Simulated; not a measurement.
# Zn5F30Sn5, r2SCAN: a self-consistent calculation at fixed positions

Program: an electronic-structure code (development build), plane waves with its own PAW datasets. The cell is a slab in vacuum. It was generated, and needn't be a real material.

## Input

Lengths are in Å, energies in eV and positions fractional. Keys for the starting density, mixing and convergence are left out.

```yaml
crystal:
  lattice:
    - [5.53523, 0.0, 0.0]
    - [2.383061, -4.603013, 0.0]
    - [0.0, 0.0, 37.10956562]
  atoms:
    - { symbol: Zn, position: [0.260289, 0.160337, 0.31144371] }
    - { symbol: Zn, position: [0.968656, 0.851511, 0.42724749] }
    - { symbol: Zn, position: [0.652778, 0.432481, 0.53994932] }
    - { symbol: Zn, position: [0.374716, 0.066982, 0.65032648] }
    - { symbol: Zn, position: [0.087914, 0.710581, 0.77094855] }
    - { symbol: F, position: [0.024134, 0.712341, 0.30226161] }
    - { symbol: F, position: [0.780559, 0.305715, 0.41693755] }
    - { symbol: F, position: [0.472319, 0.96605, 0.5327104] }
    - { symbol: F, position: [0.15126, 0.5738, 0.63914807] }
    - { symbol: F, position: [0.816158, 0.239903, 0.75465521] }
    - { symbol: F, position: [0.188404, 0.04862, 0.25566028] }
    - { symbol: F, position: [0.86425, 0.719402, 0.3691029] }
    - { symbol: F, position: [0.570784, 0.32243, 0.47994801] }
    - { symbol: F, position: [0.302899, 0.949815, 0.60107212] }
    - { symbol: F, position: [0.989066, 0.554527, 0.7171876] }
    - { symbol: F, position: [0.197864, 0.528394, 0.22905146] }
    - { symbol: F, position: [0.949037, 0.162902, 0.34762882] }
    - { symbol: F, position: [0.647537, 0.746357, 0.46252525] }
    - { symbol: F, position: [0.318142, 0.425784, 0.57281279] }
    - { symbol: F, position: [0.051675, 0.014832, 0.69088097] }
    - { symbol: F, position: [0.452476, 0.712501, 0.31978192] }
    - { symbol: F, position: [0.208132, 0.309144, 0.43335778] }
    - { symbol: F, position: [0.899667, 0.936807, 0.54942488] }
    - { symbol: F, position: [0.623586, 0.558074, 0.66030965] }
    - { symbol: F, position: [0.305905, 0.160267, 0.76989051] }
    - { symbol: F, position: [0.679341, 0.693814, 0.25382418] }
    - { symbol: F, position: [0.382721, 0.356238, 0.36999042] }
    - { symbol: F, position: [0.082483, 0.973305, 0.47834826] }
    - { symbol: F, position: [0.805981, 0.542651, 0.59401879] }
    - { symbol: F, position: [0.504091, 0.190028, 0.71311169] }
    - { symbol: F, position: [0.628783, 0.249341, 0.2746003] }
    - { symbol: F, position: [0.329164, 0.839707, 0.3941199] }
    - { symbol: F, position: [0.997456, 0.501596, 0.50484208] }
    - { symbol: F, position: [0.746092, 0.089474, 0.61381064] }
    - { symbol: F, position: [0.388773, 0.742404, 0.73345952] }
    - { symbol: Sn, position: [0.889449, 0.90837, 0.25696102] }
    - { symbol: Sn, position: [0.61843, 0.520028, 0.36828914] }
    - { symbol: Sn, position: [0.33748, 0.100958, 0.48362339] }
    - { symbol: Sn, position: [0.990653, 0.769784, 0.59324152] }
    - { symbol: Sn, position: [0.766479, 0.333912, 0.70564355] }
kpoints:
  mp_grid: { grid: [4, 4, 1], shift: [0.5, 0.5, 0.0] }
magnetization:
  spin_polarized: false
scf:
  occupations: { method: fermi_dirac }
  lower_state_search: "off"
hamiltonian:
  pseudopotentials: { kind: paw }
  xc: r2scan
efield:
  axis: 3
  dipole_correction: true
basis:
  ecutwfc: 500
```

## Result

- Free energy: -71112.5831 eV per cell, -1777.8146 eV per atom (its zero depends on the PAW datasets)
- Energy extrapolated to zero smearing: -71112.5635 eV per cell
- Valence electrons: 340
- k-points at the start of the run: 8
- Spin: not polarised

Electrons near each atom are the smooth valence density's integral over a sphere (radii in Å: Zn 1.40, F 0.96, Sn 1.40). The spheres may overlap, only waves up to 11 Å⁻¹ are summed, and the values aren't ionic charges.

| Atom | Electrons |
|---|---|
| Zn 1 | 10.58 |
| Zn 2 | 10.56 |
| Zn 3 | 10.47 |
| Zn 4 | 10.57 |
| Zn 5 | 10.40 |
| F 6 | 6.76 |
| F 7 | 6.71 |
| F 8 | 6.72 |
| F 9 | 6.73 |
| F 10 | 6.77 |
| F 11 | 6.67 |
| F 12 | 6.69 |
| F 13 | 6.68 |
| F 14 | 6.69 |
| F 15 | 6.70 |
| F 16 | 6.62 |
| F 17 | 6.71 |
| F 18 | 6.71 |
| F 19 | 6.72 |
| F 20 | 6.83 |
| F 21 | 6.72 |
| F 22 | 6.68 |
| F 23 | 6.83 |
| F 24 | 6.72 |
| F 25 | 6.55 |
| F 26 | 6.72 |
| F 27 | 6.78 |
| F 28 | 6.81 |
| F 29 | 6.77 |
| F 30 | 6.71 |
| F 31 | 6.78 |
| F 32 | 6.74 |
| F 33 | 6.66 |
| F 34 | 6.85 |
| F 35 | 6.64 |
| Sn 36 | 12.77 |
| Sn 37 | 12.73 |
| Sn 38 | 12.71 |
| Sn 39 | 13.57 |
| Sn 40 | 13.20 |

Long-wave Fourier components of the smooth valence density, as the integral over the cell of the density times exp(-iG·r), in electrons:

| h k l | d, Å | Re | Im |
|---|---|---|---|
| 0 0 1 | 37.110 | -186 | 4.67 |
| 0 0 2 | 18.555 | -38.4 | 1.57 |
| 0 0 3 | 12.370 | 48.4 | -2.84 |
| 0 0 4 | 9.277 | 37.9 | -4.78 |
| 0 0 5 | 7.422 | -14.7 | 3.43 |
| 0 0 6 | 6.185 | -40.4 | 4.30 |
| 0 0 7 | 5.301 | 6.67 | -5.81 |
| 1 0 0 | 4.915 | 13.4 | -2.26 |
| 1 0 1 | 4.873 | 1.81 | -3.80 |
| 1 0 -1 | 4.873 | 0.41 | -5.63 |
| 1 0 2 | 4.752 | -8.15 | 5.74 |
| 1 0 -2 | 4.752 | -17.5 | 7.57 |
| 0 0 8 | 4.639 | 35.8 | 12.7 |
| 0 1 0 | 4.603 | 5.90 | 1.97 |

This state isn't known to be the ground state.
